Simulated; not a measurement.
# CNOH4F, r2SCANh: a self-consistent calculation at fixed positions

Program: an electronic-structure code (development build), plane waves with its own PAW datasets. The system is an isolated atom, molecule or cluster in a periodic box.

## Input

Lengths are in Å, energies in eV and positions fractional. Keys for the starting density, mixing and convergence are left out.

```yaml
crystal:
  lattice:
    - [14.097235, 0.0, 0.0]
    - [0.0, 13.127998, 0.0]
    - [0.0, 0.0, 13.098963]
  atoms:
    - { symbol: C, position: [0.43317598, 0.521920221, 0.506872177] }
    - { symbol: "N", position: [0.509564072, 0.465204792, 0.465912717] }
    - { symbol: O, position: [0.584255694, 0.467464545, 0.54039768] }
    - { symbol: H, position: [0.378672807, 0.534353119, 0.45339386] }
    - { symbol: H, position: [0.456562421, 0.593369876, 0.541642315] }
    - { symbol: F, position: [0.398058125, 0.474268109, 0.592468539] }
    - { symbol: H, position: [0.54228819, 0.507523914, 0.407531461] }
    - { symbol: H, position: [0.621327193, 0.406630124, 0.530815318] }
kpoints:
  mp_grid: { grid: [1, 1, 1], shift: [0, 0, 0] }
magnetization:
  spin_polarized: false
scf:
  occupations: { method: fermi_dirac }
hamiltonian:
  pseudopotentials: { kind: paw }
  xc: r2scanh
basis:
  ecutwfc: 500
```

## Result

- Free energy: -2075.6143 eV per cell, -259.4518 eV per atom (its zero depends on the PAW datasets)
- Valence electrons: 26
- k-points at the start of the run: 1
- Spin: not polarised

Electrons near each atom are the smooth valence density's integral over a sphere (radii in Å: C 1.06, N 1.02, O 0.95, H 0.66, F 0.96). The spheres may overlap, only waves up to 11 Å⁻¹ are summed, and the values aren't ionic charges.

| Atom | Electrons |
|---|---|
| C 1 | 5.09 |
| N 2 | 5.50 |
| O 3 | 5.95 |
| H 4 | 0.94 |
| H 5 | 0.90 |
| F 6 | 6.86 |
| H 7 | 0.91 |
| H 8 | 1.07 |

Long-wave Fourier components of the smooth valence density, as its integral over the cell times exp(-iG·r), in electrons:

| h k l | d, Å | Re | Im |
|---|---|---|---|
| 1 0 0 | 14.097 | -22.4 | -2.53 |
| 0 1 0 | 13.128 | -24.8 | -2.66 |
| 0 0 1 | 13.099 | -23.7 | 4.22 |
| 1 1 0 | 9.607 | 22.1 | 4.73 |
| 1 -1 0 | 9.607 | 20.6 | 0.25 |
| 1 0 1 | 9.596 | 22.1 | -1.31 |
| 1 0 -1 | 9.596 | 19.0 | 5.11 |
| 0 1 1 | 9.273 | 23.2 | -1.68 |
| 0 1 -1 | 9.273 | 21.9 | 6.42 |
| 1 1 1 | 7.747 | -22.3 | -0.98 |
| 1 1 -1 | 7.747 | -18.3 | -6.80 |
| 1 -1 1 | 7.747 | -19.8 | 3.38 |
| 1 -1 -1 | 7.747 | -17.7 | -3.12 |
| 2 0 0 | 7.049 | 13.4 | 3.69 |

This state isn't known to be the ground state.
